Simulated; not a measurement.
# Cr4Li4S8, r2SCAN: a self-consistent calculation at fixed positions

Program: an electronic-structure code (development build), plane waves with its own PAW datasets. The cell is a known structure type with other elements put in, then strained and with its atoms displaced. It was generated, and needn't be a real material.

## Input

Lengths are in Å, energies in eV and positions fractional. Keys for the starting density, mixing and convergence are left out.

```yaml
crystal:
  lattice:
    - [3.753569, 5.518174, 0.033218]
    - [-3.230489, 5.545921, 0.065498]
    - [0.071859, 0.292242, 6.288158]
  atoms:
    - { symbol: Cr, position: [0.512049, 0.217511, 0.519158] }
    - { symbol: Cr, position: [0.500439, 0.766588, 0.473259] }
    - { symbol: Li, position: [0.024353, 0.711545, 0.01453] }
    - { symbol: Li, position: [0.971946, 0.286069, 0.979879] }
    - { symbol: Cr, position: [0.91723, 0.816387, 0.501459] }
    - { symbol: Cr, position: [0.078112, 0.19642, 0.501036] }
    - { symbol: S, position: [0.104733, 0.428076, 0.756886] }
    - { symbol: S, position: [0.895331, 0.558501, 0.24309] }
    - { symbol: S, position: [0.665454, 0.902841, 0.785041] }
    - { symbol: S, position: [0.34082, 0.091961, 0.206201] }
    - { symbol: S, position: [0.136139, 0.879481, 0.763893] }
    - { symbol: S, position: [0.860099, 0.122793, 0.229727] }
    - { symbol: S, position: [0.687607, 0.376734, 0.746927] }
    - { symbol: S, position: [0.309067, 0.62153, 0.255017] }
    - { symbol: Li, position: [0.531705, 0.194085, 0.016431] }
    - { symbol: Li, position: [0.458546, 0.804043, 0.991985] }
kpoints:
  mp_grid: { grid: [3, 3, 3], shift: [0.0, 0.0, 0.0] }
magnetization:
  spin_polarized: false
scf:
  occupations: { method: tetrahedron }
  lower_state_search: "off"
hamiltonian:
  pseudopotentials: { kind: paw }
  xc: r2scan
basis:
  ecutwfc: 500
```

## Result

- Free energy: -21604.2475 eV per cell, -1350.2655 eV per atom (its zero depends on the PAW datasets)
- Valence electrons: 116
- k-points at the start of the run: 14
- Spin: not polarised

Electrons near each atom are the smooth valence density's integral over a sphere (radii in Å: Cr 1.40, Li 1.40, S 1.32). The spheres may overlap, only waves up to 11 Å⁻¹ are summed, and the values aren't ionic charges.

| Atom | Electrons |
|---|---|
| Cr 1 | 13.02 |
| Cr 2 | 12.99 |
| Li 3 | 3.63 |
| Li 4 | 3.77 |
| Cr 5 | 13.30 |
| Cr 6 | 13.28 |
| S 7 | 5.42 |
| S 8 | 5.38 |
| S 9 | 5.48 |
| S 10 | 5.48 |
| S 11 | 5.37 |
| S 12 | 5.36 |
| S 13 | 5.32 |
| S 14 | 5.32 |
| Li 15 | 3.45 |
| Li 16 | 3.35 |

Long-wave Fourier components of the smooth valence density, as the integral over the cell of the density times exp(-iG·r), in electrons:

| h k l | d, Å | Re | Im |
|---|---|---|---|
| 0 0 1 | 6.285 | -35.9 | -0.36 |
| 1 0 0 | 6.017 | 2.32 | 1.32 |
| 0 1 0 | 5.789 | 12.5 | -0.51 |
| 1 1 0 | 5.525 | -6.60 | -0.15 |
| 1 0 1 | 4.422 | -0.79 | -0.23 |
| 0 1 1 | 4.313 | -6.86 | 0.26 |
| 1 0 -1 | 4.275 | 5.68 | -2.25 |
| 1 1 1 | 4.269 | -0.23 | -0.26 |
| 0 1 -1 | 4.205 | -11.4 | -0.28 |
| 1 1 -1 | 4.040 | 6.53 | -0.25 |
| 1 -1 0 | 3.489 | 2.23 | 1.27 |
| 2 1 0 | 3.317 | -9.54 | -0.06 |
| 1 2 0 | 3.201 | -1.32 | 2.74 |
| 0 0 2 | 3.143 | 23.0 | 0.03 |

This state isn't known to be the ground state. Spin polarisation was switched off, and a magnetic state may lie much lower.
